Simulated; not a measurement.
# Au6In2, r2SCAN: a self-consistent calculation at fixed positions

Program: an electronic-structure code (development build), plane waves with its own PAW datasets. The cell is a known structure type with other elements put in, then strained and with its atoms displaced. It was generated, and needn't be a real material.

## Input

Lengths are in Å, energies in eV and positions fractional. Keys for the starting density, mixing and convergence are left out.

```yaml
crystal:
  lattice:
    - [1.528989, -5.048297, -0.052706]
    - [0.027692, 2.743762, -4.479327]
    - [7.191914, 5.199465, 0.0925]
  atoms:
    - { symbol: Au, position: [0.846872, 0.760726, 0.750534] }
    - { symbol: Au, position: [0.270282, 0.344105, 0.748456] }
    - { symbol: Au, position: [0.661921, 0.172053, 0.747586] }
    - { symbol: Au, position: [0.155474, 0.249482, 0.248922] }
    - { symbol: Au, position: [0.783238, 0.692453, 0.254193] }
    - { symbol: Au, position: [0.319375, 0.826764, 0.250818] }
    - { symbol: In, position: [0.99055, 0.981804, 0.005508] }
    - { symbol: In, position: [0.490615, 0.496615, 0.495554] }
kpoints:
  mp_grid: { grid: [4, 4, 2], shift: [0.5, 0.5, 0.0] }
magnetization:
  spin_polarized: false
scf:
  occupations: { method: fermi_dirac }
  lower_state_search: "off"
hamiltonian:
  pseudopotentials: { kind: paw }
  xc: r2scan
basis:
  ecutwfc: 500
```

## Result

- Free energy: -90201.5780 eV per cell, -11275.1972 eV per atom (its zero depends on the PAW datasets)
- Energy extrapolated to zero smearing: -90201.5159 eV per cell
- Valence electrons: 140
- k-points at the start of the run: 16
- Spin: not polarised

Electrons near each atom are the smooth valence density's integral over a sphere (radii in Å: Au 1.40, In 1.40). The spheres may overlap, only waves up to 11 Å⁻¹ are summed, and the values aren't ionic charges.

| Atom | Electrons |
|---|---|
| Au 1 | 17.94 |
| Au 2 | 17.93 |
| Au 3 | 17.97 |
| Au 4 | 18.00 |
| Au 5 | 18.03 |
| Au 6 | 18.06 |
| In 7 | 11.82 |
| In 8 | 11.79 |

Long-wave Fourier components of the smooth valence density, as its integral over the cell times exp(-iG·r), in electrons:

| h k l | d, Å | Re | Im |
|---|---|---|---|
| 0 0 1 | 8.265 | -0.82 | -0.73 |
| 0 1 0 | 4.511 | 1.36 | 2.51 |
| 1 0 0 | 4.492 | 3.99 | -1.17 |
| 1 -1 -1 | 4.487 | -1.60 | -1.32 |
| 1 0 -1 | 4.358 | 40.9 | 7.18 |
| 0 1 1 | 4.282 | 41.9 | -0.88 |
| 1 -1 0 | 4.233 | 40.0 | -2.53 |
| 0 0 2 | 4.133 | -68.5 | -0.05 |
| 1 -1 -2 | 3.706 | -2.60 | 1.60 |
| 0 1 -1 | 3.701 | -3.49 | 2.94 |
| 1 0 1 | 3.633 | -1.99 | -5.16 |
| 1 0 -2 | 3.430 | -2.82 | 1.79 |
| 0 1 2 | 3.348 | -2.74 | -1.81 |
| 1 -1 1 | 3.311 | 1.25 | -0.11 |

This state isn't known to be the ground state.
